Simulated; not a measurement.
# CdCrF6, PBE +U: a self-consistent calculation at fixed positions

Program: an electronic-structure code (development build), plane waves with its own PAW datasets. The cell is strained, with displaced atoms. It was generated, and needn't be a real material.

## Input

Lengths are in Å, energies in eV and positions fractional. Keys for the starting density, mixing and convergence are left out.

```yaml
crystal:
  lattice:
    - [2.511661, 4.343343, 0.003011]
    - [-2.506278, 4.340236, -0.001111]
    - [0.001969, -2.893525, 4.564678]
  atoms:
    - { symbol: Cd, position: [0.447262, 0.538466, 0.492266] }
    - { symbol: Cr, position: [0.01515, 0.010819, 0.009311] }
    - { symbol: F, position: [0.220136, 0.643256, 0.809054] }
    - { symbol: F, position: [0.940649, 0.188098, 0.754031] }
    - { symbol: F, position: [0.607592, 0.940112, 0.777523] }
    - { symbol: F, position: [0.803739, 0.351459, 0.206925] }
    - { symbol: F, position: [0.064033, 0.775934, 0.244025] }
    - { symbol: F, position: [0.422766, 0.053431, 0.224376] }
kpoints:
  mp_grid: { grid: [4, 4, 4], shift: [0.0, 0.0, 0.0] }
magnetization:
  spin_polarized: true
scf:
  occupations: { method: tetrahedron }
hamiltonian:
  pseudopotentials: { kind: paw }
  xc: pbe
  hubbard:
    projectors: all-electron-ortho-atomic
    sites: [{ species: Cr, l: d, u: 4.76, j: 0.71 }]
total_charge: -2
basis:
  ecutwfc: 420
```

## Result

- Free energy: -16465.1240 eV per cell, -2058.1405 eV per atom (its zero depends on the PAW datasets)
- Valence electrons: 78
- k-points at the start of the run: 36
- Spin: collinear
- Total spin moment of the cell: about 3.8 μB

Electrons near each atom are the smooth valence density's integral over a sphere (radii in Å: Cd 1.40, Cr 1.40, F 0.96). The spheres may overlap, only waves up to 11 Å⁻¹ are summed, and the values aren't ionic charges. The spin moments are the program's own, from other spheres that don't overlap.

| Atom | Electrons | Spin moment, μB |
|---|---|---|
| Cd 1 | 19.10 | 0.03 |
| Cr 2 | 16.19 | 2.36 |
| F 3 | 6.89 | 0.04 |
| F 4 | 6.83 | 0.03 |
| F 5 | 6.79 | 0.02 |
| F 6 | 6.92 | 0.06 |
| F 7 | 6.85 | 0.03 |
| F 8 | 6.80 | 0.03 |

Eigenvalues of the Hubbard occupation matrices (spin up; spin down):

- Cr 2 3d: 0.26 0.61 0.98 0.98 0.99; 0.07 0.10 0.10 0.15 0.23

Long-wave Fourier components of the smooth valence density, as its integral over the cell times exp(-iG·r), in electrons:

| h k l | d, Å | Re | Im |
|---|---|---|---|
| 0 0 1 | 4.565 | 1.45 | -1.64 |
| 1 0 0 | 4.145 | 0.27 | -5.57 |
| 1 1 -1 | 4.138 | -2.02 | -2.83 |
| 0 1 0 | 4.138 | 3.03 | 3.51 |
| 0 1 -1 | 3.669 | 26.2 | -5.01 |
| 1 1 0 | 3.668 | 28.2 | 0.81 |
| 1 0 -1 | 3.667 | 24.5 | 3.50 |
| 1 0 1 | 2.692 | 19.9 | 2.73 |
| 1 1 -2 | 2.688 | 24.5 | -1.73 |
| 0 1 1 | 2.687 | 19.1 | -2.00 |
| 1 -1 0 | 2.509 | 2.24 | 7.81 |
| 2 1 -1 | 2.509 | 8.04 | 3.30 |
| 1 2 -1 | 2.506 | 5.75 | -5.32 |
| 0 1 -2 | 2.318 | -3.95 | 4.54 |

This state isn't known to be the ground state.
